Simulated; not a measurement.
# Ba3Ti3O9, a composed functional: a self-consistent calculation at fixed positions

Program: an electronic-structure code (development build), plane waves with its own PAW datasets. The cell is a slab in vacuum. It was generated, and needn't be a real material.

## Input

Lengths are in Å, energies in eV and positions fractional. Keys for the starting density, mixing and convergence are left out.

```yaml
crystal:
  lattice:
    - [4.052927, 0.0, 0.0]
    - [0.047421, 4.084699, 0.0]
    - [0.0, 0.0, 27.49646269]
  atoms:
    - { symbol: Ba, position: [0.944068, 0.022302, 0.38626809] }
    - { symbol: Ba, position: [0.940141, 0.003271, 0.53653475] }
    - { symbol: Ba, position: [0.928221, 0.030073, 0.68364461] }
    - { symbol: Ti, position: [0.451593, 0.51244, 0.30913067] }
    - { symbol: Ti, position: [0.503231, 0.478017, 0.46598858] }
    - { symbol: Ti, position: [0.486494, 0.506645, 0.60614873] }
    - { symbol: O, position: [0.959335, 0.531799, 0.31616825] }
    - { symbol: O, position: [0.009303, 0.58123, 0.46335894] }
    - { symbol: O, position: [0.900093, 0.533909, 0.61727003] }
    - { symbol: O, position: [0.521167, 0.478269, 0.38862888] }
    - { symbol: O, position: [0.526412, 0.57824, 0.53206357] }
    - { symbol: O, position: [0.467654, 0.540251, 0.69086933] }
    - { symbol: O, position: [0.513714, 0.986697, 0.31981355] }
    - { symbol: O, position: [0.495823, 0.047258, 0.46045078] }
    - { symbol: O, position: [0.525035, 0.033429, 0.61525628] }
kpoints:
  mp_grid: { grid: [5, 5, 1], shift: [0.5, 0.5, 0.0] }
magnetization:
  spin_polarized: false
scf:
  occupations: { method: fermi_dirac }
  lower_state_search: "off"
hamiltonian:
  pseudopotentials: { kind: paw }
  xc: { exchange: { slater: 0.52, b88: 0.48 }, correlation: lyp }
efield:
  axis: 3
  dipole_correction: true
basis:
  ecutwfc: 420
```

## Result

- Free energy: -29943.2677 eV per cell, -1996.2178 eV per atom (its zero depends on the PAW datasets)
- Energy extrapolated to zero smearing: -29943.2600 eV per cell
- Valence electrons: 120
- k-points at the start of the run: 13
- Spin: not polarised

Electrons near each atom are the smooth valence density's integral over a sphere (radii in Å: Ba 1.40, Ti 1.40, O 0.95). The spheres may overlap, only waves up to 11 Å⁻¹ are summed, and the values aren't ionic charges.

| Atom | Electrons |
|---|---|
| Ba 1 | 7.44 |
| Ba 2 | 7.46 |
| Ba 3 | 7.39 |
| Ti 4 | 11.01 |
| Ti 5 | 11.95 |
| Ti 6 | 11.83 |
| O 7 | 5.58 |
| O 8 | 5.63 |
| O 9 | 5.73 |
| O 10 | 5.58 |
| O 11 | 5.74 |
| O 12 | 5.49 |
| O 13 | 5.59 |
| O 14 | 5.70 |
| O 15 | 5.66 |

Long-wave Fourier components of the smooth valence density, as its integral over the cell times exp(-iG·r), in electrons:

| h k l | d, Å | Re | Im |
|---|---|---|---|
| 0 0 1 | 27.497 | -84.5 | -4.28 |
| 0 0 2 | 13.748 | 14.3 | 1.75 |
| 0 0 3 | 9.165 | 24.8 | 4.51 |
| 0 0 4 | 6.874 | -12.4 | -4.36 |
| 0 0 5 | 5.499 | -14.2 | -6.76 |
| 0 0 6 | 4.583 | 15.5 | 20.7 |
| 0 1 0 | 4.085 | -24.3 | 3.58 |
| 1 0 0 | 4.053 | -27.3 | 8.70 |
| 0 1 1 | 4.040 | 16.7 | 1.89 |
| 0 1 -1 | 4.040 | 16.8 | -6.33 |
| 1 0 1 | 4.009 | 16.4 | -3.92 |
| 1 0 -1 | 4.009 | 22.4 | -10.1 |
| 0 0 7 | 3.928 | 3.56 | -24.4 |
| 0 1 2 | 3.916 | -0.97 | -1.13 |

This state isn't known to be the ground state.
